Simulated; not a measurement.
# GaSb, a composed functional: a self-consistent calculation at fixed positions

Program: an electronic-structure code (development build), plane waves with its own PAW datasets. The cell matches entry 9008847 of the Crystallography Open Database, at 0.984 times its volume per atom.

## Input

Lengths are in Å, energies in eV and positions fractional. Keys for the starting density, mixing and convergence are left out.

```yaml
crystal:
  lattice:
    - [0.0, 3.042661, 3.042661]
    - [3.042661, 0.0, 3.042661]
    - [3.042661, 3.042661, 0.0]
  atoms:
    - { symbol: Ga, position: [0.0, 0.0, 0.0] }
    - { symbol: Sb, position: [0.25, 0.25, 0.25] }
kpoints:
  mp_grid: { grid: [5, 5, 5], shift: [0.0, 0.0, 0.0] }
magnetization:
  spin_polarized: false
scf:
  occupations: { method: fermi_dirac }
  lower_state_search: "off"
hamiltonian:
  pseudopotentials: { kind: paw }
  xc: { exchange: { pbe: 0.64, rpw86: 0.36 }, correlation: lyp }
basis:
  ecutwfc: 420
```

## Result

- Free energy: -10293.1627 eV per cell, -5146.5814 eV per atom (its zero depends on the PAW datasets)
- Energy extrapolated to zero smearing: -10293.1600 eV per cell
- Valence electrons: 28
- k-points at the start of the run: 10
- Spin: not polarised

Electrons near each atom are the smooth valence density's integral over a sphere (radii in Å: Ga 1.40, Sb 1.40). The spheres may overlap, only waves up to 11 Å⁻¹ are summed, and the values aren't ionic charges.

| Atom | Electrons |
|---|---|
| Ga 1 | 12.11 |
| Sb 2 | 13.32 |

Long-wave Fourier components of the smooth valence density, as its integral over the cell times exp(-iG·r), in electrons:

| h k l | d, Å | Re | Im |
|---|---|---|---|
| 0 1 0 | 3.513 | 9.86 | -10.1 |
| 1 0 0 | 3.513 | 9.86 | -10.1 |
| 1 1 1 | 3.513 | 9.86 | 10.1 |
| 0 0 1 | 3.513 | 9.86 | -10.1 |
| 0 1 1 | 3.043 | 0.15 | 0.00 |
| 1 0 1 | 3.043 | 0.15 | 0.00 |
| 1 1 0 | 3.043 | 0.15 | 0.00 |
| 0 1 -1 | 2.151 | 13.7 | 0.00 |
| 1 0 -1 | 2.151 | 13.7 | 0.00 |
| 1 1 2 | 2.151 | 13.7 | 0.00 |
| 1 2 1 | 2.151 | 13.7 | 0.00 |
| 1 -1 0 | 2.151 | 13.7 | 0.00 |
| 2 1 1 | 2.151 | 13.7 | 0.00 |
| 0 2 1 | 1.835 | 6.40 | 5.18 |

This state isn't known to be the ground state.
